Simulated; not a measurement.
# O4Fe2Rb2, LDA +U with spin-orbit coupling: a self-consistent calculation at fixed positions

Program: an electronic-structure code (development build), plane waves with its own PAW datasets. The cell is a known structure type with other elements put in, at an estimated volume. It was generated, and needn't be a real material.

## Input

Lengths are in Å, energies in eV and positions fractional. Keys for the starting density, mixing and convergence are left out.

```yaml
crystal:
  lattice:
    - [0.0, 3.917664, 3.917664]
    - [3.917664, 0.0, 3.917664]
    - [3.917664, 3.917664, 0.0]
  atoms:
    - { symbol: O, position: [0.125, 0.125, 0.125] }
    - { symbol: O, position: [0.625, 0.125, 0.125] }
    - { symbol: O, position: [0.125, 0.125, 0.625] }
    - { symbol: O, position: [0.125, 0.625, 0.125] }
    - { symbol: Fe, position: [0.0, 0.0, 0.0], spin: 4, spin_axis: [0.0, 0.70711, 0.70711] }
    - { symbol: Fe, position: [0.25, 0.25, 0.25], spin: 4, spin_axis: [0.0, 0.70711, 0.70711] }
    - { symbol: Rb, position: [0.5, 0.5, 0.5] }
    - { symbol: Rb, position: [0.75, 0.75, 0.75] }
kpoints:
  mp_grid: { grid: [4, 4, 4], shift: [0.0, 0.0, 0.0] }
magnetization:
  noncollinear: true
  spin_orbit: true
scf:
  occupations: { method: gaussian, width: 0.0323 }
hamiltonian:
  pseudopotentials: { kind: paw_fr }
  xc: lda
  hubbard:
    projectors: all-electron-ortho-atomic
    sites: [{ species: Fe, l: d, u_eff: 5.25 }]
basis:
  ecutwfc: 420
```

## Result

- Free energy: -17397.7012 eV per cell, -2174.7126 eV per atom (its zero depends on the PAW datasets)
- Energy extrapolated to zero smearing: -17397.7012 eV per cell
- Valence electrons: 74
- k-points at the start of the run: 64 (the crystal's symmetry wasn't imposed)
- Spin: spinor wavefunctions
- Total spin moment of the cell: about (0.0, 0.0, 0.0) μB

Electrons near each atom are the smooth valence density's integral over a sphere (radii in Å: O 0.95, Fe 1.40, Rb 1.40). The spheres may overlap, only waves up to 11 Å⁻¹ are summed, and the values aren't ionic charges. The spin moments are the program's own, under a smooth weight round each atom that overlaps its neighbours', so an atom can show some of a neighbour's spin and they needn't add up to the total.

| Atom | Electrons | Spin moment (x, y, z), μB |
|---|---|---|
| O 1 | 5.88 | 0.00, 0.00, 0.00 |
| O 2 | 5.88 | 0.00, 0.00, 0.00 |
| O 3 | 5.88 | 0.00, 0.00, 0.00 |
| O 4 | 5.88 | 0.00, 0.00, 0.00 |
| Fe 5 | 18.40 | 0.00, 2.45, 2.45 |
| Fe 6 | 18.40 | 0.00, -2.45, -2.45 |
| Rb 7 | 7.45 | 0.00, 0.00, 0.00 |
| Rb 8 | 7.45 | 0.00, 0.00, 0.00 |

Eigenvalues of the Hubbard occupation matrices (spin and orbital together):

- Fe 5 3d: 0.19 0.19 0.29 0.29 0.29 0.97 0.97 0.97 0.99 0.99
- Fe 6 3d: 0.19 0.19 0.29 0.29 0.29 0.97 0.97 0.97 0.99 0.99

Long-wave Fourier components of the smooth valence density, as its integral over the cell times exp(-iG·r), in electrons:

| h k l | d, Å | Re | Im |
|---|---|---|---|
| 0 0 1 | 4.524 | 15.0 | -15.0 |
| 0 1 0 | 4.524 | 15.0 | -15.0 |
| 1 0 0 | 4.524 | 15.0 | -15.0 |
| 1 1 1 | 4.524 | 15.0 | 15.0 |
| 0 1 -1 | 2.770 | 28.8 | 0.00 |
| 1 0 -1 | 2.770 | 28.8 | 0.00 |
| 1 1 2 | 2.770 | 28.8 | 0.00 |
| 1 2 1 | 2.770 | 28.8 | 0.00 |
| 1 -1 0 | 2.770 | 28.8 | 0.00 |
| 2 1 1 | 2.770 | 28.8 | 0.00 |
| 0 1 2 | 2.362 | 1.55 | 1.55 |
| 0 2 1 | 2.362 | 1.55 | 1.55 |
| 1 0 2 | 2.362 | 1.55 | 1.55 |
| 1 1 -1 | 2.362 | 1.55 | -1.55 |

This state isn't known to be the ground state.
